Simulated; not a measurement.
# YRbSe2, a composed functional: a self-consistent calculation at fixed positions

Program: an electronic-structure code (development build), plane waves with its own PAW datasets. The cell is a known structure type with other elements put in, at an estimated volume. It was generated, and needn't be a real material.

## Input

Lengths are in Å, energies in eV and positions fractional. Keys for the starting density, mixing and convergence are left out.

```yaml
crystal:
  lattice:
    - [4.11891, 0.0, 0.0]
    - [-2.059455, 3.567088, 0.0]
    - [-2.059455, 1.189029, 7.74908]
  atoms:
    - { symbol: "Y", position: [0.5, 0.5, 0.5] }
    - { symbol: Rb, position: [0.0, 0.0, 0.0] }
    - { symbol: Se, position: [0.2309, 0.7691, 0.6927] }
    - { symbol: Se, position: [0.7691, 0.2309, 0.3073] }
kpoints:
  mp_grid: { grid: [5, 5, 3], shift: [0.5, 0.5, 0.5] }
magnetization:
  spin_polarized: false
scf:
  occupations: { method: gaussian, width: 0.1481 }
  lower_state_search: "off"
hamiltonian:
  pseudopotentials: { kind: paw }
  xc: { exchange: rpbe, correlation: lda }
basis:
  ecutwfc: 420
```

## Result

- Free energy: -18249.2561 eV per cell, -4562.3140 eV per atom (its zero depends on the PAW datasets)
- Energy extrapolated to zero smearing: -18249.2561 eV per cell
- Valence electrons: 52
- k-points at the start of the run: 24
- Spin: not polarised

Electrons near each atom are the smooth valence density's integral over a sphere (radii in Å: Y 1.40, Rb 1.40, Se 1.40). The spheres may overlap, only waves up to 11 Å⁻¹ are summed, and the values aren't ionic charges.

| Atom | Electrons |
|---|---|
| Y 1 | 8.85 |
| Rb 2 | 7.52 |
| Se 3 | 15.26 |
| Se 4 | 15.26 |

Long-wave Fourier components of the smooth valence density, as its integral over the cell times exp(-iG·r), in electrons:

| h k l | d, Å | Re | Im |
|---|---|---|---|
| 0 0 1 | 7.749 | -12.4 | 0.00 |
| 0 0 2 | 3.874 | -7.00 | 0.00 |
| 1 0 0 | 3.526 | 1.79 | 0.00 |
| 0 1 0 | 3.526 | 1.79 | 0.00 |
| 1 -1 -1 | 3.526 | 1.79 | 0.00 |
| 1 0 -1 | 3.410 | -12.3 | 0.00 |
| 1 -1 0 | 3.410 | -12.3 | 0.00 |
| 0 1 1 | 3.410 | -12.3 | 0.00 |
| 0 1 -1 | 3.040 | 29.4 | 0.00 |
| 1 0 1 | 3.040 | 29.4 | 0.00 |
| 1 -1 -2 | 3.040 | 29.3 | 0.00 |
| 1 0 -2 | 2.830 | 10.9 | 0.00 |
| 1 -1 1 | 2.830 | 10.9 | 0.00 |
| 0 1 2 | 2.830 | 10.9 | 0.00 |

This state isn't known to be the ground state.
